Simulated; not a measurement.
# Yb2O2Br2, r2SCAN: a self-consistent calculation at fixed positions

Program: an electronic-structure code (development build), plane waves with its own PAW datasets. The cell is a known structure type with other elements put in, at an estimated volume. It was generated, and needn't be a real material.

## Input

Lengths are in Å, energies in eV and positions fractional. Keys for the starting density, mixing and convergence are left out.

```yaml
crystal:
  lattice:
    - [3.858839, 0.0, 0.0]
    - [0.0, 3.858839, 0.0]
    - [0.0, 0.0, 7.319017]
  atoms:
    - { symbol: Yb, position: [0.0, 0.5, 0.16], spin: 1.0 }
    - { symbol: Yb, position: [0.5, 0.0, 0.84], spin: 1.0 }
    - { symbol: O, position: [0.0, 0.0, 0.0] }
    - { symbol: O, position: [0.5, 0.5, 0.0] }
    - { symbol: Br, position: [0.0, 0.5, 0.64] }
    - { symbol: Br, position: [0.5, 0.0, 0.36] }
kpoints:
  mp_grid: { grid: [5, 5, 3], shift: [0.5, 0.5, 0.5] }
magnetization:
  spin_polarized: true
scf:
  occupations: { method: fermi_dirac }
hamiltonian:
  pseudopotentials: { kind: paw }
  xc: r2scan
basis:
  ecutwfc: 500
```

## Result

- Free energy: -34345.9693 eV per cell, -5724.3282 eV per atom (its zero depends on the PAW datasets)
- Energy extrapolated to zero smearing: -34345.9377 eV per cell
- Valence electrons: 74
- k-points at the start of the run: 12
- Spin: collinear
- Total spin moment of the cell: about 2.0 μB

Electrons near each atom are the smooth valence density's integral over a sphere (radii in Å: Yb 1.40, O 0.95, Br 1.40). The spheres may overlap, only waves up to 11 Å⁻¹ are summed, and the values aren't ionic charges. The spin moments are the program's own, from other spheres that don't overlap.

| Atom | Electrons | Spin moment, μB |
|---|---|---|
| Yb 1 | 21.96 | 0.86 |
| Yb 2 | 21.96 | 0.86 |
| O 3 | 5.76 | 0.11 |
| O 4 | 5.76 | 0.11 |
| Br 5 | 6.18 | 0.02 |
| Br 6 | 6.18 | 0.02 |

Long-wave Fourier components of the smooth valence density, as its integral over the cell times exp(-iG·r), in electrons:

| h k l | d, Å | Re | Im |
|---|---|---|---|
| 0 0 1 | 7.319 | 27.5 | 0.00 |
| 0 0 2 | 3.659 | -6.61 | 0.00 |
| 0 1 1 | 3.413 | 0.00 | 23.9 |
| 0 1 -1 | 3.413 | 0.00 | -23.9 |
| 1 0 1 | 3.413 | 0.00 | -23.9 |
| 1 0 -1 | 3.413 | 0.00 | 23.9 |
| 1 1 0 | 2.729 | -26.8 | 0.00 |
| 1 -1 0 | 2.729 | -26.8 | 0.00 |
| 0 1 2 | 2.655 | 0.00 | 31.7 |
| 0 1 -2 | 2.655 | 0.00 | -31.7 |
| 1 0 2 | 2.655 | 0.00 | -31.7 |
| 1 0 -2 | 2.655 | 0.00 | 31.7 |
| 1 1 1 | 2.557 | -5.03 | 0.00 |
| 1 1 -1 | 2.557 | -5.03 | 0.00 |

This state isn't known to be the ground state.
